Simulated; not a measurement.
# H2Fe2Se6, PBE with spin-orbit coupling: a self-consistent calculation at fixed positions

Program: an electronic-structure code (development build), plane waves with its own PAW datasets. The cell is a known structure type with other elements put in, at an estimated volume. It was generated, and needn't be a real material.

## Input

Lengths are in Å, energies in eV and positions fractional. Keys for the starting density, mixing and convergence are left out.

```yaml
crystal:
  lattice:
    - [3.716128, 0.0, 0.0]
    - [1.858064, -5.751678, 0.0]
    - [0.0, 0.0, -8.590221]
  atoms:
    - { symbol: H, position: [0.75579, 0.48842, 0.75] }
    - { symbol: H, position: [0.24421, 0.51158, 0.25] }
    - { symbol: Fe, position: [0.0, 0.0, 0.0] }
    - { symbol: Fe, position: [0.0, 0.0, 0.5] }
    - { symbol: Se, position: [0.35775, 0.2845, 0.94392] }
    - { symbol: Se, position: [0.64225, 0.7155, 0.44392] }
    - { symbol: Se, position: [0.64225, 0.7155, 0.05608] }
    - { symbol: Se, position: [0.35775, 0.2845, 0.55608] }
    - { symbol: Se, position: [0.08329, 0.83342, 0.75] }
    - { symbol: Se, position: [0.91671, 0.16658, 0.25] }
kpoints:
  mp_grid: { grid: [5, 3, 2], shift: [0.0, 0.5, 0.5] }
magnetization:
  noncollinear: true
  spin_orbit: true
scf:
  occupations: { method: fermi_dirac, width: 0.0168 }
hamiltonian:
  pseudopotentials: { kind: paw_fr }
  xc: pbe
basis:
  ecutwfc: 420
```

## Result

- Free energy: -41804.0925 eV per cell, -4180.4093 eV per atom (its zero depends on the PAW datasets)
- Energy extrapolated to zero smearing: -41804.0902 eV per cell
- Valence electrons: 130
- k-points at the start of the run: 8
- Spin: spinor wavefunctions, with every site's spin moment under 0.01 μB

Electrons near each atom are the smooth valence density's integral over a sphere (radii in Å: H 0.66, Fe 1.40, Se 1.40). The spheres may overlap, only waves up to 11 Å⁻¹ are summed, and the values aren't ionic charges.

| Atom | Electrons |
|---|---|
| H 1 | 0.43 |
| H 2 | 0.43 |
| Fe 3 | 15.84 |
| Fe 4 | 15.84 |
| Se 5 | 14.72 |
| Se 6 | 14.72 |
| Se 7 | 14.72 |
| Se 8 | 14.72 |
| Se 9 | 14.86 |
| Se 10 | 14.86 |

Long-wave Fourier components of the smooth valence density, as its integral over the cell times exp(-iG·r), in electrons:

| h k l | d, Å | Re | Im |
|---|---|---|---|
| 0 1 0 | 5.752 | 29.1 | 0.00 |
| 0 1 1 | 4.779 | -4.99 | 0.00 |
| 0 1 -1 | 4.779 | 4.99 | 0.00 |
| 0 0 2 | 4.295 | 38.7 | 0.00 |
| 1 0 0 | 3.536 | 15.8 | 0.00 |
| 1 1 0 | 3.536 | 15.8 | 0.00 |
| 0 1 2 | 3.441 | 6.49 | 0.00 |
| 0 1 -2 | 3.441 | 6.49 | 0.00 |
| 1 0 1 | 3.270 | 22.4 | 0.00 |
| 1 0 -1 | 3.270 | -22.4 | 0.00 |
| 1 1 1 | 3.270 | -22.4 | 0.00 |
| 1 1 -1 | 3.270 | 22.4 | 0.00 |
| 0 2 0 | 2.876 | -25.2 | 0.00 |
| 1 0 2 | 2.730 | -15.4 | 0.00 |

A later search on this cell and these settings reached a state 15 meV per atom lower, so the state above isn't the ground state.
